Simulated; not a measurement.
# B4COCl6, r2SCAN: a self-consistent calculation at fixed positions

Program: an electronic-structure code (development build), plane waves with its own PAW datasets. The cell is disordered. It was generated, and needn't be a real material.

## Input

Lengths are in Å, energies in eV and positions fractional. Keys for the starting density, mixing and convergence are left out.

```yaml
crystal:
  lattice:
    - [6.639501, -1.428393, -0.18076]
    - [-1.136677, 6.624743, 0.272148]
    - [-1.438318, 0.169461, 6.509471]
  atoms:
    - { symbol: B, position: [0.485029, 0.595891, 0.358591] }
    - { symbol: B, position: [0.327015, 0.111194, 0.496722] }
    - { symbol: B, position: [0.064574, 0.32565, 0.314303] }
    - { symbol: B, position: [0.84043, 0.2084, 0.82248] }
    - { symbol: C, position: [0.019978, 0.916231, 0.879862] }
    - { symbol: O, position: [0.030733, 0.568956, 0.0117] }
    - { symbol: Cl, position: [0.544168, 0.839742, 0.987296] }
    - { symbol: Cl, position: [0.3017, 0.314691, 0.022173] }
    - { symbol: Cl, position: [0.168351, 0.587307, 0.658556] }
    - { symbol: Cl, position: [0.630283, 0.511428, 0.77334] }
    - { symbol: Cl, position: [0.684332, 0.0404, 0.41174] }
    - { symbol: Cl, position: [0.933759, 0.778387, 0.289054] }
kpoints:
  mp_grid: { grid: [3, 3, 3], shift: [0.0, 0.5, 0.0] }
magnetization:
  spin_polarized: false
scf:
  occupations: { method: fermi_dirac, width: 0.0119 }
  lower_state_search: "off"
hamiltonian:
  pseudopotentials: { kind: paw }
  xc: r2scan
basis:
  ecutwfc: 500
```

## Result

- Free energy: -7919.3384 eV per cell, -659.9449 eV per atom (its zero depends on the PAW datasets)
- Energy extrapolated to zero smearing: -7919.3361 eV per cell
- Valence electrons: 64
- k-points at the start of the run: 14
- Spin: not polarised

Electrons near each atom are the smooth valence density's integral over a sphere (radii in Å: B 1.15, C 1.06, O 0.95, Cl 1.28). The spheres may overlap, only waves up to 11 Å⁻¹ are summed, and the values aren't ionic charges.

| Atom | Electrons |
|---|---|
| B 1 | 1.75 |
| B 2 | 1.73 |
| B 3 | 1.77 |
| B 4 | 1.73 |
| C 5 | 2.70 |
| O 6 | 5.19 |
| Cl 7 | 6.00 |
| Cl 8 | 5.99 |
| Cl 9 | 5.96 |
| Cl 10 | 5.98 |
| Cl 11 | 6.02 |
| Cl 12 | 5.96 |

Long-wave Fourier components of the smooth valence density, as its integral over the cell times exp(-iG·r), in electrons:

| h k l | d, Å | Re | Im |
|---|---|---|---|
| 0 0 1 | 6.470 | 7.51 | 1.66 |
| 0 1 0 | 6.240 | -6.23 | 7.17 |
| 1 0 0 | 6.146 | 3.04 | 0.35 |
| 1 -1 0 | 5.479 | 0.53 | 4.36 |
| 1 0 -1 | 5.049 | -0.72 | -0.87 |
| 1 -1 -1 | 4.689 | 2.07 | 1.62 |
| 0 1 1 | 4.518 | -4.26 | -5.71 |
| 0 1 -1 | 4.465 | -5.48 | 9.17 |
| 1 0 1 | 4.032 | 2.63 | -5.97 |
| 1 -1 1 | 3.809 | 3.87 | -2.35 |
| 1 1 0 | 3.753 | -6.98 | 11.0 |
| 1 1 -1 | 3.444 | -10.9 | -9.76 |
| 1 -2 0 | 3.306 | -1.38 | 6.56 |
| 2 -1 0 | 3.264 | -5.16 | -6.67 |

This state isn't known to be the ground state.
